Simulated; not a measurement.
# Cs2CoCl4, PBE +U: a self-consistent calculation at fixed positions

Program: an electronic-structure code (development build), plane waves with its own PAW datasets. The cell is a known structure type with other elements put in, at an estimated volume. It was generated, and needn't be a real material.

## Input

Lengths are in Å, energies in eV and positions fractional. Keys for the starting density, mixing and convergence are left out.

```yaml
crystal:
  lattice:
    - [0.0, 5.112447, 0.0]
    - [5.112447, 0.0, 0.0]
    - [2.556224, 2.556224, -8.203242]
  atoms:
    - { symbol: Cs, position: [0.357, 0.357, 0.286] }
    - { symbol: Cs, position: [0.643, 0.643, 0.714] }
    - { symbol: Co, position: [0.0, 0.0, 0.0] }
    - { symbol: Cl, position: [0.149, 0.149, 0.702] }
    - { symbol: Cl, position: [0.851, 0.851, 0.298] }
    - { symbol: Cl, position: [0.5, 0.0, 0.0] }
    - { symbol: Cl, position: [0.0, 0.5, 0.0] }
kpoints:
  mp_grid: { grid: [4, 4, 3], shift: [0.5, 0.5, 0.5] }
magnetization:
  spin_polarized: true
scf:
  occupations: { method: fermi_dirac }
hamiltonian:
  pseudopotentials: { kind: paw }
  xc: pbe
  hubbard:
    projectors: all-electron-ortho-atomic
    sites: [{ species: Co, l: d, u_eff: 3.02 }]
    double_counting: amf
basis:
  ecutwfc: 420
```

## Result

- Free energy: -20796.7698 eV per cell, -2970.9671 eV per atom (its zero depends on the PAW datasets)
- Energy extrapolated to zero smearing: -20796.7697 eV per cell
- Valence electrons: 63
- k-points at the start of the run: 16
- Spin: collinear
- Total spin moment of the cell: about 1.0 μB

Electrons near each atom are the smooth valence density's integral over a sphere (radii in Å: Cs 1.40, Co 1.39, Cl 1.28). The spheres may overlap, only waves up to 11 Å⁻¹ are summed, and the values aren't ionic charges. The spin moments are the program's own, from other spheres that don't overlap.

| Atom | Electrons | Spin moment, μB |
|---|---|---|
| Cs 1 | 6.71 | 0.00 |
| Cs 2 | 6.71 | 0.00 |
| Co 3 | 15.92 | 0.91 |
| Cl 4 | 6.22 | 0.00 |
| Cl 5 | 6.22 | 0.00 |
| Cl 6 | 6.24 | 0.03 |
| Cl 7 | 6.24 | 0.03 |

Eigenvalues of the Hubbard occupation matrices (spin up; spin down):

- Co 3 3d: 0.16 0.99 1.00 1.00 1.00; 0.10 0.14 1.00 1.00 1.00

Long-wave Fourier components of the smooth valence density, as its integral over the cell times exp(-iG·r), in electrons:

| h k l | d, Å | Re | Im |
|---|---|---|---|
| 0 0 1 | 8.203 | 21.8 | 0.00 |
| 0 1 0 | 4.881 | 14.1 | 0.00 |
| 0 1 1 | 4.881 | 14.1 | 0.00 |
| 1 0 0 | 4.881 | 14.1 | 0.00 |
| 1 0 1 | 4.881 | 14.1 | 0.00 |
| 0 0 2 | 4.102 | 6.90 | 0.00 |
| 0 1 -1 | 3.735 | 12.7 | 0.00 |
| 1 0 2 | 3.735 | 12.6 | 0.00 |
| 0 1 2 | 3.735 | 12.6 | 0.00 |
| 1 0 -1 | 3.735 | 12.7 | 0.00 |
| 1 1 1 | 3.615 | 21.7 | 0.00 |
| 1 -1 0 | 3.615 | 21.6 | 0.00 |
| 1 1 2 | 3.308 | 0.86 | 0.00 |
| 1 1 0 | 3.308 | 0.87 | 0.00 |

This state isn't known to be the ground state.
